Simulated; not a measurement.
# S4As2Ni4Mn4Se4, PBE: a self-consistent calculation at fixed positions

Program: an electronic-structure code (development build), plane waves with its own PAW datasets. The cell is a stack of two films. It was generated, and needn't be a real material.

## Input

Lengths are in Å, energies in eV and positions fractional. Keys for the starting density, mixing and convergence are left out.

```yaml
crystal:
  lattice:
    - [3.591287, -0.002688, 0.088027]
    - [-0.002688, 3.64016, 0.027716]
    - [0.57251, 0.180256, 23.958143]
  atoms:
    - { symbol: S, position: [0.169735, 0.978847, 0.181946] }
    - { symbol: S, position: [0.690693, 0.580999, 0.41043] }
    - { symbol: S, position: [0.214002, 0.082693, 0.023034] }
    - { symbol: S, position: [0.673155, 0.538264, 0.251567] }
    - { symbol: As, position: [0.747183, 0.536149, 0.103564] }
    - { symbol: As, position: [0.240059, 0.104212, 0.334697] }
    - { symbol: Ni, position: [0.668515, 0.055354, 0.221085] }
    - { symbol: Ni, position: [0.195158, 0.497453, 0.464151] }
    - { symbol: Ni, position: [0.204347, 0.535488, 0.216707] }
    - { symbol: Ni, position: [0.704673, 0.062411, 0.45677] }
    - { symbol: Mn, position: [0.456711, 0.823767, 0.560013] }
    - { symbol: Mn, position: [0.970401, 0.285825, 0.676461] }
    - { symbol: Mn, position: [0.481109, 0.70709, 0.799888] }
    - { symbol: Mn, position: [0.908218, 0.334305, 0.908944] }
    - { symbol: Se, position: [0.873112, 0.270364, 0.561146] }
    - { symbol: Se, position: [0.337646, 0.705358, 0.671394] }
    - { symbol: Se, position: [0.958291, 0.280462, 0.794849] }
    - { symbol: Se, position: [0.490058, 0.729363, 0.918145] }
kpoints:
  mp_grid: { grid: [5, 5, 1], shift: [0.0, 0.5, 0.0] }
magnetization:
  spin_polarized: false
scf:
  occupations: { method: fermi_dirac }
  lower_state_search: "off"
hamiltonian:
  pseudopotentials: { kind: paw }
  xc: pbe
basis:
  ecutwfc: 420
```

## Result

- Free energy: -74138.7299 eV per cell, -4118.8183 eV per atom (its zero depends on the PAW datasets)
- Energy extrapolated to zero smearing: -74138.2563 eV per cell
- Valence electrons: 250
- k-points at the start of the run: 13
- Spin: not polarised

Electrons near each atom are the smooth valence density's integral over a sphere (radii in Å: S 1.32, As 1.40, Ni 1.38, Mn 1.40, Se 1.40). The spheres may overlap, only waves up to 11 Å⁻¹ are summed, and the values aren't ionic charges.

| Atom | Electrons |
|---|---|
| S 1 | 6.49 |
| S 2 | 5.63 |
| S 3 | 4.88 |
| S 4 | 6.61 |
| As 5 | 13.42 |
| As 6 | 13.50 |
| Ni 7 | 19.31 |
| Ni 8 | 17.80 |
| Ni 9 | 19.49 |
| Ni 10 | 17.99 |
| Mn 11 | 14.50 |
| Mn 12 | 14.73 |
| Mn 13 | 14.31 |
| Mn 14 | 14.55 |
| Se 15 | 15.21 |
| Se 16 | 15.41 |
| Se 17 | 15.15 |
| Se 18 | 15.23 |

Long-wave Fourier components of the smooth valence density, as its integral over the cell times exp(-iG·r), in electrons:

| h k l | d, Å | Re | Im |
|---|---|---|---|
| 0 0 1 | 23.935 | -27.6 | 2.97 |
| 0 0 2 | 11.967 | -12.7 | -0.55 |
| 0 0 3 | 7.978 | -42.3 | 24.5 |
| 0 0 4 | 5.984 | 15.2 | 34.0 |
| 0 0 5 | 4.787 | 1.92 | -22.9 |
| 0 0 6 | 3.989 | -19.1 | 0.02 |
| 0 1 0 | 3.640 | -18.8 | -10.7 |
| 0 1 1 | 3.607 | -19.0 | -1.53 |
| 0 1 -1 | 3.590 | -9.13 | 23.9 |
| 1 0 0 | 3.588 | -1.97 | 3.53 |
| 1 0 1 | 3.574 | -3.05 | 16.9 |
| 1 0 -1 | 3.524 | -0.04 | 4.11 |
| 0 1 2 | 3.497 | 8.54 | 7.24 |
| 1 0 2 | 3.484 | -1.20 | 10.0 |

This state isn't known to be the ground state.
